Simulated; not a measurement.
# La2Cu2Ga6, r2SCAN: a self-consistent calculation at fixed positions

Program: an electronic-structure code (development build), plane waves with its own PAW datasets. The cell is strained, with displaced atoms. It was generated, and needn't be a real material.

## Input

Lengths are in Å, energies in eV and positions fractional. Keys for the starting density, mixing and convergence are left out.

```yaml
crystal:
  lattice:
    - [-2.169125, 6.545547, 5.316475]
    - [4.341431, 0.004839, -0.004648]
    - [2.178804, 2.183895, -5.315023]
  atoms:
    - { symbol: La, position: [0.078047, 0.207596, 0.747613] }
    - { symbol: La, position: [0.569699, 0.177959, 0.214325] }
    - { symbol: Cu, position: [0.242172, 0.468047, 0.221987] }
    - { symbol: Cu, position: [0.756834, 0.516817, 0.765] }
    - { symbol: Ga, position: [0.444293, 0.382189, 0.671239] }
    - { symbol: Ga, position: [0.908888, 0.365908, 0.163322] }
    - { symbol: Ga, position: [0.222439, 0.914661, 0.44743] }
    - { symbol: Ga, position: [0.680198, 0.911128, 0.934164] }
    - { symbol: Ga, position: [0.381181, 0.72786, 0.808274] }
    - { symbol: Ga, position: [0.847407, 0.773391, 0.354735] }
kpoints:
  mp_grid: { grid: [3, 5, 4], shift: [0.0, 0.5, 0.0] }
magnetization:
  spin_polarized: false
scf:
  occupations: { method: fermi_dirac, width: 0.0108 }
  lower_state_search: "off"
hamiltonian:
  pseudopotentials: { kind: paw }
  xc: r2scan
basis:
  ecutwfc: 500
```

## Result

- Free energy: -48535.7681 eV per cell, -4853.5768 eV per atom (its zero depends on the PAW datasets)
- Energy extrapolated to zero smearing: -48535.7676 eV per cell
- Valence electrons: 138
- k-points at the start of the run: 31
- Spin: not polarised

Electrons near each atom are the smooth valence density's integral over a sphere (radii in Å: La 1.40, Cu 1.40, Ga 1.40). The spheres may overlap, only waves up to 11 Å⁻¹ are summed, and the values aren't ionic charges.

| Atom | Electrons |
|---|---|
| La 1 | 8.15 |
| La 2 | 8.26 |
| Cu 3 | 18.48 |
| Cu 4 | 18.67 |
| Ga 5 | 12.32 |
| Ga 6 | 12.23 |
| Ga 7 | 12.31 |
| Ga 8 | 12.33 |
| Ga 9 | 12.66 |
| Ga 10 | 12.24 |

Long-wave Fourier components of the smooth valence density, as its integral over the cell times exp(-iG·r), in electrons:

| h k l | d, Å | Re | Im |
|---|---|---|---|
| 1 0 0 | 8.076 | -4.80 | 2.73 |
| 0 0 1 | 5.500 | 3.57 | 3.14 |
| 1 0 -1 | 5.313 | 7.35 | 35.7 |
| 2 0 0 | 4.038 | -32.3 | 15.2 |
| 1 0 1 | 4.037 | -16.8 | -5.46 |
| 1 -1 -1 | 4.022 | -24.5 | 15.4 |
| 0 1 0 | 4.016 | -24.8 | 4.09 |
| 0 1 1 | 3.828 | -12.3 | -8.76 |
| 2 0 -1 | 3.822 | 0.70 | -12.2 |
| 1 -1 0 | 3.819 | 3.39 | 3.63 |
| 2 -1 -1 | 3.409 | 1.35 | -11.0 |
| 1 1 0 | 3.408 | -5.58 | -2.67 |
| 1 1 1 | 3.082 | 17.9 | 11.3 |
| 2 -1 0 | 3.075 | 18.4 | -0.13 |

This state isn't known to be the ground state.
